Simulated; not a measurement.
# CuF3, PBE +U: a self-consistent calculation at fixed positions

Program: an electronic-structure code (development build), plane waves with its own PAW datasets. The cell is a known structure type with other elements put in, at an estimated volume. It was generated, and needn't be a real material.

## Input

Lengths are in Å, energies in eV and positions fractional. Keys for the starting density, mixing and convergence are left out.

```yaml
crystal:
  lattice:
    - [3.78210141, 0.0, 0.0]
    - [0.0, 3.78210141, 0.0]
    - [0.0, 0.0, 3.78210141]
  symmetry: { detect: false, time_reversal: true }
  atoms:
    - { symbol: Cu, position: [0.0, 0.0, 0.0], spin: 2.0 }
    - { symbol: F, position: [0.5, 0.0, 0.0] }
    - { symbol: F, position: [0.0, 0.5, 0.0] }
    - { symbol: F, position: [0.0, 0.0, 0.5] }
kpoints:
  mp_grid: { grid: [5, 5, 5], shift: [0.5, 0.5, 0.5] }
magnetization:
  spin_polarized: true
scf:
  occupations: { method: fermi_dirac, width: 0.0243 }
  lower_state_search: "off"
hamiltonian:
  pseudopotentials: { kind: paw }
  xc: pbe
  hubbard:
    projectors: all-electron-ortho-atomic
    sites: [{ l: d, u_eff: 6.47, site: 0 }]
basis:
  ecutwfc: 420
```

## Result

- Free energy: -9044.8770 eV per cell, -2261.2193 eV per atom (its zero depends on the PAW datasets)
- Energy extrapolated to zero smearing: -9044.8755 eV per cell
- Valence electrons: 40
- k-points at the start of the run: 63
- Spin: collinear
- Total spin moment of the cell: about 0.7 μB

Electrons near each atom are the smooth valence density's integral over a sphere (radii in Å: Cu 1.40, F 0.96). The spheres may overlap, only waves up to 11 Å⁻¹ are summed, and the values aren't ionic charges. The spin moments are the program's own, from other spheres that don't overlap.

| Atom | Electrons | Spin moment, μB |
|---|---|---|
| Cu 1 | 19.45 | 0.67 |
| F 2 | 6.67 | 0.06 |
| F 3 | 6.65 | -0.01 |
| F 4 | 6.65 | -0.01 |

Eigenvalues of the Hubbard occupation matrices (spin up; spin down):

- Cu 1 3d: 0.86 0.95 0.99 0.99 0.99; 0.30 0.86 0.99 0.99 0.99

Long-wave Fourier components of the smooth valence density, as its integral over the cell times exp(-iG·r), in electrons:

| h k l | d, Å | Re | Im |
|---|---|---|---|
| 0 0 1 | 3.782 | 21.4 | 0.00 |
| 0 1 0 | 3.782 | 21.4 | 0.00 |
| 1 0 0 | 3.782 | 21.4 | 0.00 |
| 0 1 1 | 2.674 | 8.39 | 0.00 |
| 0 1 -1 | 2.674 | 8.39 | 0.00 |
| 1 0 1 | 2.674 | 8.39 | 0.00 |
| 1 0 -1 | 2.674 | 8.39 | 0.00 |
| 1 1 0 | 2.674 | 8.39 | 0.00 |
| 1 -1 0 | 2.674 | 8.39 | 0.00 |
| 1 1 1 | 2.184 | -0.93 | 0.00 |
| 1 1 -1 | 2.184 | -0.93 | 0.00 |
| 1 -1 1 | 2.184 | -0.93 | 0.00 |
| 1 -1 -1 | 2.184 | -0.93 | 0.00 |
| 0 0 2 | 1.891 | 21.9 | 0.00 |

This state isn't known to be the ground state.
